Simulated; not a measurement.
# Ni4C2, PBE: a self-consistent calculation at fixed positions

Program: an electronic-structure code (development build), plane waves with its own PAW datasets. The cell is a known structure type with other elements put in, at an estimated volume. It was generated, and needn't be a real material.

## Input

Lengths are in Å, energies in eV and positions fractional. Keys for the starting density, mixing and convergence are left out.

```yaml
crystal:
  lattice:
    - [4.693979, 0.0, 0.0]
    - [0.0, 4.245655, 0.0]
    - [0.0, 0.0, 2.818176]
  atoms:
    - { symbol: Ni, position: [0.65875, 0.25295, 0.0] }
    - { symbol: Ni, position: [0.34125, 0.74705, 0.0] }
    - { symbol: Ni, position: [0.15875, 0.24705, 0.5] }
    - { symbol: Ni, position: [0.84125, 0.75295, 0.5] }
    - { symbol: C, position: [0.0, 0.0, 0.0] }
    - { symbol: C, position: [0.5, 0.5, 0.5] }
kpoints:
  mp_grid: { grid: [4, 4, 6], shift: [0.0, 0.0, 0.0] }
magnetization:
  spin_polarized: false
scf:
  occupations: { method: fermi_dirac }
  lower_state_search: "off"
hamiltonian:
  pseudopotentials: { kind: paw }
  xc: pbe
basis:
  ecutwfc: 420
```

## Result

- Free energy: -23859.6219 eV per cell, -3976.6037 eV per atom (its zero depends on the PAW datasets)
- Energy extrapolated to zero smearing: -23859.5970 eV per cell
- Valence electrons: 80
- k-points at the start of the run: 36
- Spin: not polarised

Electrons near each atom are the smooth valence density's integral over a sphere (radii in Å: Ni 1.38, C 1.06). The spheres may overlap, only waves up to 11 Å⁻¹ are summed, and the values aren't ionic charges.

| Atom | Electrons |
|---|---|
| Ni 1 | 18.42 |
| Ni 2 | 18.42 |
| Ni 3 | 18.42 |
| Ni 4 | 18.42 |
| C 5 | 4.10 |
| C 6 | 4.10 |

Long-wave Fourier components of the smooth valence density, as its integral over the cell times exp(-iG·r), in electrons:

| h k l | d, Å | Re | Im |
|---|---|---|---|
| 1 1 0 | 3.149 | 5.37 | 0.00 |
| 1 -1 0 | 3.149 | 5.37 | 0.00 |
| 1 0 1 | 2.416 | -22.6 | 0.00 |
| 1 0 -1 | 2.416 | -22.6 | 0.00 |
| 0 1 1 | 2.348 | 2.41 | 0.00 |
| 0 1 -1 | 2.348 | 2.41 | 0.00 |
| 2 0 0 | 2.347 | -16.1 | 0.00 |
| 0 2 0 | 2.123 | -41.1 | 0.00 |
| 1 1 1 | 2.100 | 36.5 | 0.00 |
| 1 1 -1 | 2.100 | 36.5 | 0.00 |
| 1 -1 1 | 2.100 | -36.5 | 0.00 |
| 1 -1 -1 | 2.100 | -36.5 | 0.00 |
| 2 1 0 | 2.054 | -38.9 | 0.00 |
| 2 -1 0 | 2.054 | 38.9 | 0.00 |

This state isn't known to be the ground state.
